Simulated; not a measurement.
# Sm4Ge8Ir4, PBEsol: a self-consistent calculation at fixed positions

Program: an electronic-structure code (development build), plane waves with its own PAW datasets. The cell is a known structure type with other elements put in, at an estimated volume. It was generated, and needn't be a real material.

## Input

Lengths are in Å, energies in eV and positions fractional. Keys for the starting density, mixing and convergence are left out.

```yaml
crystal:
  lattice:
    - [0.0, 0.0, 8.979351]
    - [4.320523, 0.0, 0.0]
    - [2.160261, 8.136135, -4.489675]
  atoms:
    - { symbol: Sm, position: [0.2543, 0.0, 0.0] }
    - { symbol: Sm, position: [0.7457, 0.0, 0.0] }
    - { symbol: Ge, position: [0.0866, 0.4134, 0.1732] }
    - { symbol: Ge, position: [0.9134, 0.5866, 0.8268] }
    - { symbol: Ge, position: [0.5768, 0.4232, 0.1536] }
    - { symbol: Ge, position: [0.4232, 0.5768, 0.8464] }
    - { symbol: Sm, position: [0.7176, 0.7824, 0.4352] }
    - { symbol: Sm, position: [0.2824, 0.2176, 0.5648] }
    - { symbol: Ge, position: [0.6371, 0.2059, 0.5882] }
    - { symbol: Ge, position: [0.0489, 0.7941, 0.4118] }
    - { symbol: Ge, position: [0.3629, 0.7941, 0.4118] }
    - { symbol: Ge, position: [0.9511, 0.2059, 0.5882] }
    - { symbol: Ir, position: [0.3761, 0.3554, 0.2892] }
    - { symbol: Ir, position: [0.0869, 0.6446, 0.7108] }
    - { symbol: Ir, position: [0.6239, 0.6446, 0.7108] }
    - { symbol: Ir, position: [0.9131, 0.3554, 0.2892] }
kpoints:
  mp_grid: { grid: [3, 4, 3], shift: [0.0, 0.0, 0.0] }
magnetization:
  spin_polarized: false
scf:
  occupations: { method: methfessel_paxton, width: 0.0795 }
  lower_state_search: "off"
hamiltonian:
  pseudopotentials: { kind: paw }
  xc: pbesol
basis:
  ecutwfc: 420
```

## Result

- Free energy: -113795.2834 eV per cell, -7112.2052 eV per atom (its zero depends on the PAW datasets)
- Energy extrapolated to zero smearing: -113795.2503 eV per cell
- Valence electrons: 244
- k-points at the start of the run: 14
- Spin: not polarised

Electrons near each atom are the smooth valence density's integral over a sphere (radii in Å: Sm 1.40, Ge 1.40, Ir 1.40). The spheres may overlap, only waves up to 11 Å⁻¹ are summed, and the values aren't ionic charges.

| Atom | Electrons |
|---|---|
| Sm 1 | 13.60 |
| Sm 2 | 13.60 |
| Ge 3 | 13.36 |
| Ge 4 | 13.36 |
| Ge 5 | 13.02 |
| Ge 6 | 13.02 |
| Sm 7 | 13.86 |
| Sm 8 | 13.86 |
| Ge 9 | 13.27 |
| Ge 10 | 13.27 |
| Ge 11 | 13.27 |
| Ge 12 | 13.27 |
| Ir 13 | 16.23 |
| Ir 14 | 16.23 |
| Ir 15 | 16.23 |
| Ir 16 | 16.23 |

Long-wave Fourier components of the smooth valence density, as its integral over the cell times exp(-iG·r), in electrons:

| h k l | d, Å | Re | Im |
|---|---|---|---|
| 0 0 1 | 8.136 | -30.6 | 0.00 |
| 1 0 0 | 7.862 | 4.96 | 0.00 |
| 1 0 -1 | 7.862 | 4.96 | 0.00 |
| 1 0 1 | 4.643 | -16.1 | 0.00 |
| 1 0 -2 | 4.643 | -16.1 | 0.00 |
| 2 0 -1 | 4.490 | -23.3 | 0.00 |
| 0 1 0 | 4.176 | -31.6 | 0.00 |
| 0 1 1 | 4.176 | -31.6 | 0.00 |
| 0 0 2 | 4.068 | -7.75 | 0.00 |
| 2 0 0 | 3.931 | 7.66 | 0.00 |
| 2 0 -2 | 3.931 | 7.66 | 0.00 |
| 1 1 0 | 3.893 | -3.58 | 0.00 |
| 1 -1 -1 | 3.893 | -3.58 | 0.00 |
| 1 1 -1 | 3.512 | 1.57 | 0.00 |

This state isn't known to be the ground state.
